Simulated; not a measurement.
# Na5SCoO2, PBE: a self-consistent calculation at fixed positions

Program: an electronic-structure code (development build), plane waves with its own PAW datasets. The cell is strained, with displaced atoms. It was generated, and needn't be a real material.

## Input

Lengths are in Å, energies in eV and positions fractional. Keys for the starting density, mixing and convergence are left out.

```yaml
crystal:
  lattice:
    - [4.902266, 0.043296, -0.069146]
    - [0.043296, 4.620716, -0.193418]
    - [-0.121149, -0.338881, 8.034558]
  atoms:
    - { symbol: Na, position: [0.010783, 0.031122, 0.480918] }
    - { symbol: S, position: [0.506207, 0.498132, 0.508483] }
    - { symbol: Na, position: [0.000463, 0.503642, 0.248355] }
    - { symbol: Na, position: [0.466054, 0.004648, 0.243204] }
    - { symbol: Na, position: [0.96775, 0.521596, 0.763131] }
    - { symbol: Na, position: [0.536605, 0.995633, 0.732959] }
    - { symbol: Co, position: [0.988578, 0.984478, 0.002547] }
    - { symbol: O, position: [0.977568, 0.038282, 0.227552] }
    - { symbol: O, position: [0.988563, 0.031564, 0.772951] }
kpoints:
  mp_grid: { grid: [4, 4, 3], shift: [0.0, 0.0, 0.5] }
magnetization:
  spin_polarized: false
scf:
  occupations: { method: fermi_dirac, width: 0.0516 }
  lower_state_search: "off"
hamiltonian:
  pseudopotentials: { kind: paw }
  xc: pbe
basis:
  ecutwfc: 420
```

## Result

- Free energy: -14598.1990 eV per cell, -1622.0221 eV per atom (its zero depends on the PAW datasets)
- Energy extrapolated to zero smearing: -14598.1220 eV per cell
- Valence electrons: 80
- k-points at the start of the run: 26
- Spin: not polarised

Electrons near each atom are the smooth valence density's integral over a sphere (radii in Å: Na 1.40, S 1.32, Co 1.39, O 0.95). The spheres may overlap, only waves up to 11 Å⁻¹ are summed, and the values aren't ionic charges.

| Atom | Electrons |
|---|---|
| Na 1 | 8.47 |
| S 2 | 5.21 |
| Na 3 | 8.38 |
| Na 4 | 8.27 |
| Na 5 | 8.36 |
| Na 6 | 8.34 |
| Co 7 | 16.95 |
| O 8 | 5.65 |
| O 9 | 5.59 |

Long-wave Fourier components of the smooth valence density, as its integral over the cell times exp(-iG·r), in electrons:

| h k l | d, Å | Re | Im |
|---|---|---|---|
| 0 0 1 | 8.011 | 4.18 | -1.00 |
| 1 0 0 | 4.900 | 29.3 | 3.59 |
| 0 1 0 | 4.608 | 28.5 | -1.27 |
| 1 0 -1 | 4.233 | 18.3 | 2.82 |
| 0 1 -1 | 4.147 | 13.1 | 3.87 |
| 1 0 1 | 4.129 | 9.24 | -0.02 |
| 0 0 2 | 4.005 | -13.9 | -0.23 |
| 0 1 1 | 3.857 | 9.34 | 1.41 |
| 1 1 0 | 3.385 | 5.10 | -0.93 |
| 1 -1 0 | 3.330 | 5.40 | 1.13 |
| 1 1 -1 | 3.212 | 6.32 | 4.44 |
| 0 1 -2 | 3.156 | 7.39 | 2.39 |
| 1 0 -2 | 3.145 | 7.05 | -6.24 |
| 1 -1 1 | 3.121 | 3.60 | -1.34 |

This state isn't known to be the ground state.
